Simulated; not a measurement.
# NaI, BLYP: a self-consistent calculation at fixed positions

Program: an electronic-structure code (development build), plane waves with its own PAW datasets. The cell is a known structure type with other elements put in, at an estimated volume. It was generated, and needn't be a real material.

## Input

Lengths are in Å, energies in eV and positions fractional. Keys for the starting density, mixing and convergence are left out.

```yaml
crystal:
  lattice:
    - [0.0, 3.332667, 3.332667]
    - [3.332667, 0.0, 3.332667]
    - [3.332667, 3.332667, 0.0]
  atoms:
    - { symbol: Na, position: [0.0, 0.0, 0.0] }
    - { symbol: I, position: [0.5, 0.5, 0.5] }
kpoints:
  mp_grid: { grid: [5, 5, 5], shift: [0.0, 0.0, 0.0] }
magnetization:
  spin_polarized: false
scf:
  occupations: { method: fermi_dirac }
  lower_state_search: "off"
hamiltonian:
  pseudopotentials: { kind: paw }
  xc: blyp
basis:
  ecutwfc: 420
```

## Result

- Free energy: -9022.8234 eV per cell, -4511.4117 eV per atom (its zero depends on the PAW datasets)
- Energy extrapolated to zero smearing: -9022.8234 eV per cell
- Valence electrons: 26
- k-points at the start of the run: 10
- Spin: not polarised

Electrons near each atom are the smooth valence density's integral over a sphere (radii in Å: Na 1.40, I 1.40). The spheres may overlap, only waves up to 11 Å⁻¹ are summed, and the values aren't ionic charges.

| Atom | Electrons |
|---|---|
| Na 1 | 8.15 |
| I 2 | 15.14 |

Long-wave Fourier components of the smooth valence density, as its integral over the cell times exp(-iG·r), in electrons:

| h k l | d, Å | Re | Im |
|---|---|---|---|
| 0 0 1 | 3.848 | -5.01 | 0.00 |
| 0 1 0 | 3.848 | -5.01 | 0.00 |
| 1 0 0 | 3.848 | -5.01 | 0.00 |
| 1 1 1 | 3.848 | -5.01 | 0.00 |
| 0 1 1 | 3.333 | 17.9 | 0.00 |
| 1 0 1 | 3.333 | 17.9 | 0.00 |
| 1 1 0 | 3.333 | 17.9 | 0.00 |
| 1 2 1 | 2.357 | 13.8 | 0.00 |
| 2 1 1 | 2.357 | 13.8 | 0.00 |
| 0 1 -1 | 2.357 | 13.8 | 0.00 |
| 1 0 -1 | 2.357 | 13.8 | 0.00 |
| 1 1 2 | 2.357 | 13.8 | 0.00 |
| 1 -1 0 | 2.357 | 13.8 | 0.00 |
| 0 1 2 | 2.010 | -1.12 | 0.00 |

This state isn't known to be the ground state.
